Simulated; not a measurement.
# Os4La2, HSE06: a self-consistent calculation at fixed positions

Program: an electronic-structure code (development build), plane waves with its own PAW datasets. The cell is a known structure type with other elements put in, then strained and with its atoms displaced. It was generated, and needn't be a real material.

## Input

Lengths are in Å, energies in eV and positions fractional. Keys for the starting density, mixing and convergence are left out.

```yaml
crystal:
  lattice:
    - [-0.021936, 3.994176, 4.00361]
    - [3.950335, 0.039406, 3.942269]
    - [3.919547, 3.902047, 0.070193]
  atoms:
    - { symbol: Os, position: [0.637013, 0.673722, 0.592539], spin: 2.0 }
    - { symbol: Os, position: [0.109637, 0.612149, 0.642323], spin: 2.0 }
    - { symbol: Os, position: [0.608427, 0.625485, 0.132418], spin: 2.0 }
    - { symbol: Os, position: [0.641344, 0.081892, 0.647759], spin: 2.0 }
    - { symbol: La, position: [0.978843, 0.022019, 0.980687] }
    - { symbol: La, position: [0.246206, 0.245406, 0.236692] }
kpoints:
  mp_grid: { grid: [4, 4, 4], shift: [0, 0, 0] }
magnetization:
  spin_polarized: true
scf:
  occupations: { method: fermi_dirac }
hamiltonian:
  pseudopotentials: { kind: paw }
  xc: hse06
basis:
  ecutwfc: 420
```

## Result

- Free energy: -58051.5494 eV per cell, -9675.2582 eV per atom (its zero depends on the PAW datasets)
- Energy extrapolated to zero smearing: -58051.4792 eV per cell
- Valence electrons: 86
- k-points at the start of the run: 36
- Spin: collinear
- Total spin moment of the cell: about 1.2 μB

Electrons near each atom are the smooth valence density's integral over a sphere (radii in Å: Os 1.40, La 1.40). The spheres may overlap, only waves up to 11 Å⁻¹ are summed, and the values aren't ionic charges. The spin moments are the program's own, from other spheres that don't overlap.

| Atom | Electrons | Spin moment, μB |
|---|---|---|
| Os 1 | 14.89 | 0.24 |
| Os 2 | 14.83 | 0.25 |
| Os 3 | 14.81 | 0.37 |
| Os 4 | 14.93 | 0.33 |
| La 5 | 8.31 | -0.03 |
| La 6 | 8.28 | -0.03 |

Long-wave Fourier components of the smooth valence density, as its integral over the cell times exp(-iG·r), in electrons:

| h k l | d, Å | Re | Im |
|---|---|---|---|
| 1 0 0 | 4.614 | -9.00 | 13.0 |
| 1 1 1 | 4.580 | -8.94 | -12.9 |
| 0 1 0 | 4.519 | -6.15 | 13.9 |
| 0 0 1 | 4.472 | -9.78 | 11.2 |
| 0 1 1 | 3.946 | -2.33 | -0.86 |
| 1 1 0 | 3.936 | -7.03 | 0.20 |
| 1 0 1 | 3.926 | -1.95 | 1.29 |
| 2 1 1 | 2.828 | 7.05 | 2.89 |
| 1 -1 0 | 2.802 | 7.04 | 6.73 |
| 1 2 1 | 2.790 | 7.91 | 3.59 |
| 1 0 -1 | 2.783 | 6.66 | -5.13 |
| 1 1 2 | 2.765 | 6.41 | 0.00 |
| 0 1 -1 | 2.735 | 5.92 | -7.20 |
| 2 0 1 | 2.400 | 13.2 | 11.1 |

This state isn't known to be the ground state.
